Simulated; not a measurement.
# KTbS2, r2SCAN: a self-consistent calculation at fixed positions

Program: an electronic-structure code (development build), plane waves with its own PAW datasets. The cell is a known structure type with other elements put in, at an estimated volume. It was generated, and needn't be a real material.

## Input

Lengths are in Å, energies in eV and positions fractional. Keys for the starting density, mixing and convergence are left out.

```yaml
crystal:
  lattice:
    - [1.927682, 3.338843, 0.0]
    - [-1.927682, 3.338843, 0.0]
    - [0.0, -2.225892, 7.602212]
  atoms:
    - { symbol: K, position: [0.0, 0.0, 0.0] }
    - { symbol: Tb, position: [0.5, 0.5, 0.5] }
    - { symbol: S, position: [0.22811, 0.22811, 0.68433] }
    - { symbol: S, position: [0.77189, 0.77189, 0.31567] }
kpoints:
  mp_grid: { grid: [5, 5, 3], shift: [0.0, 0.0, 0.5] }
magnetization:
  spin_polarized: false
scf:
  occupations: { method: fermi_dirac, width: 0.0933 }
  lower_state_search: standard
hamiltonian:
  pseudopotentials: { kind: paw }
  xc: r2scan
basis:
  ecutwfc: 500
```

## Result

- Free energy: -13313.3336 eV per cell, -3328.3334 eV per atom (its zero depends on the PAW datasets)
- Energy extrapolated to zero smearing: -13313.3321 eV per cell
- Valence electrons: 40
- k-points at the start of the run: 24
- Spin: not polarised

Electrons near each atom are the smooth valence density's integral over a sphere (radii in Å: K 1.40, Tb 1.40, S 1.32). The spheres may overlap, only waves up to 11 Å⁻¹ are summed, and the values aren't ionic charges.

| Atom | Electrons |
|---|---|
| K 1 | 7.84 |
| Tb 2 | 16.93 |
| S 3 | 5.51 |
| S 4 | 5.51 |

Long-wave Fourier components of the smooth valence density, as its integral over the cell times exp(-iG·r), in electrons:

| h k l | d, Å | Re | Im |
|---|---|---|---|
| 0 0 1 | 7.602 | -13.6 | 0.00 |
| 0 0 2 | 3.801 | 14.3 | 0.00 |
| 1 0 0 | 3.304 | -6.00 | 0.00 |
| 0 1 0 | 3.304 | -6.00 | 0.00 |
| 1 1 -1 | 3.304 | -5.98 | 0.00 |
| 1 0 -1 | 3.204 | 11.7 | 0.00 |
| 0 1 -1 | 3.204 | 11.7 | 0.00 |
| 1 1 0 | 3.204 | 11.7 | 0.00 |
| 0 1 1 | 2.881 | 20.4 | 0.00 |
| 1 0 1 | 2.881 | 20.4 | 0.00 |
| 1 1 -2 | 2.881 | 20.4 | 0.00 |
| 1 0 -2 | 2.694 | -3.29 | 0.00 |
| 0 1 -2 | 2.694 | -3.29 | 0.00 |
| 1 1 1 | 2.694 | -3.28 | 0.00 |

This state isn't known to be the ground state.
